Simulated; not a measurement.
# KZn4As3, PBE0: a self-consistent calculation at fixed positions

Program: an electronic-structure code (development build), plane waves with its own PAW datasets. The cell is a known structure type with other elements put in, at an estimated volume. It was generated, and needn't be a real material.

## Input

Lengths are in Å, energies in eV and positions fractional. Keys for the starting density, mixing and convergence are left out.

```yaml
crystal:
  lattice:
    - [4.193577, 0.0, 0.0]
    - [-2.096788, 3.631745, 0.0]
    - [0.0, -2.42116, 11.812039]
  atoms:
    - { symbol: K, position: [0.5, 0.0, 0.5] }
    - { symbol: Zn, position: [0.30324, 0.60648, 0.90972] }
    - { symbol: Zn, position: [0.69676, 0.39352, 0.09028] }
    - { symbol: Zn, position: [0.08656, 0.17312, 0.25968] }
    - { symbol: Zn, position: [0.91344, 0.82688, 0.74032] }
    - { symbol: As, position: [0.23407, 0.46814, 0.70221] }
    - { symbol: As, position: [0.76593, 0.53186, 0.29779] }
    - { symbol: As, position: [0.0, 0.0, 0.0] }
kpoints:
  mp_grid: { grid: [3, 3, 1], shift: [0, 0, 0] }
magnetization:
  spin_polarized: false
scf:
  occupations: { method: methfessel_paxton, width: 0.1507 }
hamiltonian:
  pseudopotentials: { kind: paw }
  xc: pbe0
basis:
  ecutwfc: 420
```

## Result

The hybrid ran on the mesh above. Its free energy and density were then corrected to a 5×5×2 mesh, by adding the change that a PBE run showed between the two meshes.

- Free energy: -29389.7674 eV per cell, -3673.7209 eV per atom (its zero depends on the PAW datasets)
- Valence electrons: 102
- k-points at the start of the run: 4
- Spin: not polarised

Electrons near each atom are the smooth valence density's integral over a sphere (radii in Å: K 1.40, Zn 1.40, As 1.40). The spheres may overlap, only waves up to 11 Å⁻¹ are summed, and the values aren't ionic charges.

| Atom | Electrons |
|---|---|
| K 1 | 7.82 |
| Zn 2 | 11.18 |
| Zn 3 | 11.18 |
| Zn 4 | 11.28 |
| Zn 5 | 11.28 |
| As 6 | 14.27 |
| As 7 | 14.27 |
| As 8 | 14.18 |

Long-wave Fourier components of the smooth valence density, as its integral over the cell times exp(-iG·r), in electrons:

| h k l | d, Å | Re | Im |
|---|---|---|---|
| 0 0 1 | 11.812 | 15.6 | 0.00 |
| 0 0 2 | 5.906 | -13.8 | 0.00 |
| 0 0 3 | 3.937 | 25.1 | 0.00 |
| 0 1 -1 | 3.613 | 17.4 | 0.00 |
| 1 -1 0 | 3.613 | 17.4 | 0.00 |
| 1 0 0 | 3.613 | 17.4 | 0.00 |
| 0 1 0 | 3.558 | -10.8 | 0.00 |
| 1 -1 1 | 3.558 | -10.8 | 0.00 |
| 1 0 -1 | 3.558 | -10.8 | 0.00 |
| 0 1 -2 | 3.360 | 30.4 | 0.00 |
| 1 -1 -1 | 3.360 | 30.4 | 0.00 |
| 1 0 1 | 3.360 | 30.4 | 0.00 |
| 0 1 1 | 3.232 | -18.0 | 0.00 |
| 1 0 -2 | 3.232 | -18.0 | 0.00 |

This state isn't known to be the ground state.
